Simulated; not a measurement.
# HfCl6Pb2, r2SCAN: a self-consistent calculation at fixed positions

Program: an electronic-structure code (development build), plane waves with its own PAW datasets. The cell is a known structure type with other elements put in, at an estimated volume. It was generated, and needn't be a real material.

## Input

Lengths are in Å, energies in eV and positions fractional. Keys for the starting density, mixing and convergence are left out.

```yaml
crystal:
  lattice:
    - [6.932741, 0.0, 0.0]
    - [-3.466371, 6.00393, 0.0]
    - [0.0, 0.0, 5.441987]
  atoms:
    - { symbol: Hf, position: [0.0, 0.0, 0.0] }
    - { symbol: Cl, position: [0.167, 0.833, 0.206] }
    - { symbol: Cl, position: [0.167, 0.334, 0.206] }
    - { symbol: Cl, position: [0.666, 0.833, 0.206] }
    - { symbol: Cl, position: [0.833, 0.167, 0.794] }
    - { symbol: Cl, position: [0.334, 0.167, 0.794] }
    - { symbol: Cl, position: [0.833, 0.666, 0.794] }
    - { symbol: Pb, position: [0.3333, 0.6667, 0.691] }
    - { symbol: Pb, position: [0.6667, 0.3333, 0.309] }
kpoints:
  mp_grid: { grid: [3, 3, 4], shift: [0.0, 0.0, 0.5] }
magnetization:
  spin_polarized: false
scf:
  occupations: { method: fermi_dirac }
  lower_state_search: "off"
hamiltonian:
  pseudopotentials: { kind: paw }
  xc: r2scan
basis:
  ecutwfc: 500
```

## Result

- Free energy: -46086.0170 eV per cell, -5120.6686 eV per atom (its zero depends on the PAW datasets)
- Energy extrapolated to zero smearing: -46085.8996 eV per cell
- Valence electrons: 96
- k-points at the start of the run: 12
- Spin: not polarised

Electrons near each atom are the smooth valence density's integral over a sphere (radii in Å: Hf 1.40, Cl 1.28, Pb 1.40). The spheres may overlap, only waves up to 11 Å⁻¹ are summed, and the values aren't ionic charges.

| Atom | Electrons |
|---|---|
| Hf 1 | 24.62 |
| Cl 2 | 6.35 |
| Cl 3 | 6.35 |
| Cl 4 | 6.35 |
| Cl 5 | 6.35 |
| Cl 6 | 6.35 |
| Cl 7 | 6.35 |
| Pb 8 | 11.73 |
| Pb 9 | 11.73 |

Long-wave Fourier components of the smooth valence density, as its integral over the cell times exp(-iG·r), in electrons:

| h k l | d, Å | Re | Im |
|---|---|---|---|
| 1 -1 0 | 6.004 | 17.3 | 0.00 |
| 0 1 0 | 6.004 | 17.4 | 0.00 |
| 1 0 0 | 6.004 | 17.4 | 0.00 |
| 0 0 1 | 5.442 | 23.7 | 0.00 |
| 1 -1 1 | 4.032 | 17.7 | 0.00 |
| 1 -1 -1 | 4.032 | 32.2 | 0.00 |
| 0 1 1 | 4.032 | 17.7 | 0.00 |
| 0 1 -1 | 4.032 | 32.2 | 0.00 |
| 1 0 1 | 4.032 | 32.2 | 0.00 |
| 1 0 -1 | 4.032 | 17.7 | 0.00 |
| 1 -2 0 | 3.466 | 27.3 | 0.00 |
| 2 -1 0 | 3.466 | 27.3 | 0.00 |
| 1 1 0 | 3.466 | 27.3 | 0.00 |
| 2 -2 0 | 3.002 | -0.62 | 0.00 |

This state isn't known to be the ground state.
